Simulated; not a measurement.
# Co2PdGaNSiC, r2SCAN: a self-consistent calculation at fixed positions

Program: an electronic-structure code (development build), plane waves with its own PAW datasets. The cell is a stack of two films. It was generated, and needn't be a real material.

## Input

Lengths are in Å, energies in eV and positions fractional. Keys for the starting density, mixing and convergence are left out.

```yaml
crystal:
  lattice:
    - [3.550379, 0.012235, -0.000788]
    - [1.764594, -3.046713, 0.00268]
    - [-0.001519, -0.006842, 6.887541]
  atoms:
    - { symbol: Co, position: [0.138127, 0.762749, 0.261479] }
    - { symbol: Co, position: [0.918282, 0.410148, 0.561181] }
    - { symbol: Pd, position: [0.54083, 0.03369, 0.397249] }
    - { symbol: Ga, position: [0.83821, 0.389588, 0.070103] }
    - { symbol: "N", position: [0.714157, 0.201526, 0.893544] }
    - { symbol: Si, position: [0.388969, 0.859502, 0.832646] }
    - { symbol: C, position: [0.117676, 0.504069, 0.751173] }
kpoints:
  mp_grid: { grid: [6, 6, 3], shift: [0.5, 0.5, 0.0] }
magnetization:
  spin_polarized: false
scf:
  occupations: { method: fermi_dirac }
  lower_state_search: "off"
hamiltonian:
  pseudopotentials: { kind: paw }
  xc: r2scan
basis:
  ecutwfc: 500
```

## Result

- Free energy: -22302.6454 eV per cell, -3186.0922 eV per atom (its zero depends on the PAW datasets)
- Energy extrapolated to zero smearing: -22302.5380 eV per cell
- Valence electrons: 78
- k-points at the start of the run: 54
- Spin: not polarised

Electrons near each atom are the smooth valence density's integral over a sphere (radii in Å: Co 1.39, Pd 1.40, Ga 1.40, N 1.02, Si 1.40, C 1.06). The spheres may overlap, only waves up to 11 Å⁻¹ are summed, and the values aren't ionic charges.

| Atom | Electrons |
|---|---|
| Co 1 | 17.53 |
| Co 2 | 17.86 |
| Pd 3 | 18.12 |
| Ga 4 | 13.68 |
| N 5 | 5.25 |
| Si 6 | 4.16 |
| C 7 | 4.17 |

Long-wave Fourier components of the smooth valence density, as its integral over the cell times exp(-iG·r), in electrons:

| h k l | d, Å | Re | Im |
|---|---|---|---|
| 0 0 1 | 6.888 | -13.1 | -15.8 |
| 0 0 2 | 3.444 | 3.49 | 2.15 |
| 1 0 0 | 3.078 | 13.0 | 8.36 |
| 1 1 0 | 3.060 | -3.72 | -5.15 |
| 0 1 0 | 3.053 | -5.91 | -4.74 |
| 1 0 -1 | 2.812 | 8.12 | 0.68 |
| 1 0 1 | 2.809 | -5.31 | 3.08 |
| 1 1 1 | 2.797 | 24.4 | -7.94 |
| 1 1 -1 | 2.796 | 7.19 | 4.96 |
| 0 1 1 | 2.793 | 7.91 | -9.76 |
| 0 1 -1 | 2.789 | -16.2 | 9.34 |
| 1 0 -2 | 2.297 | -6.65 | 36.1 |
| 0 0 3 | 2.296 | 1.68 | 5.30 |
| 1 0 2 | 2.293 | 4.10 | 0.72 |

This state isn't known to be the ground state.
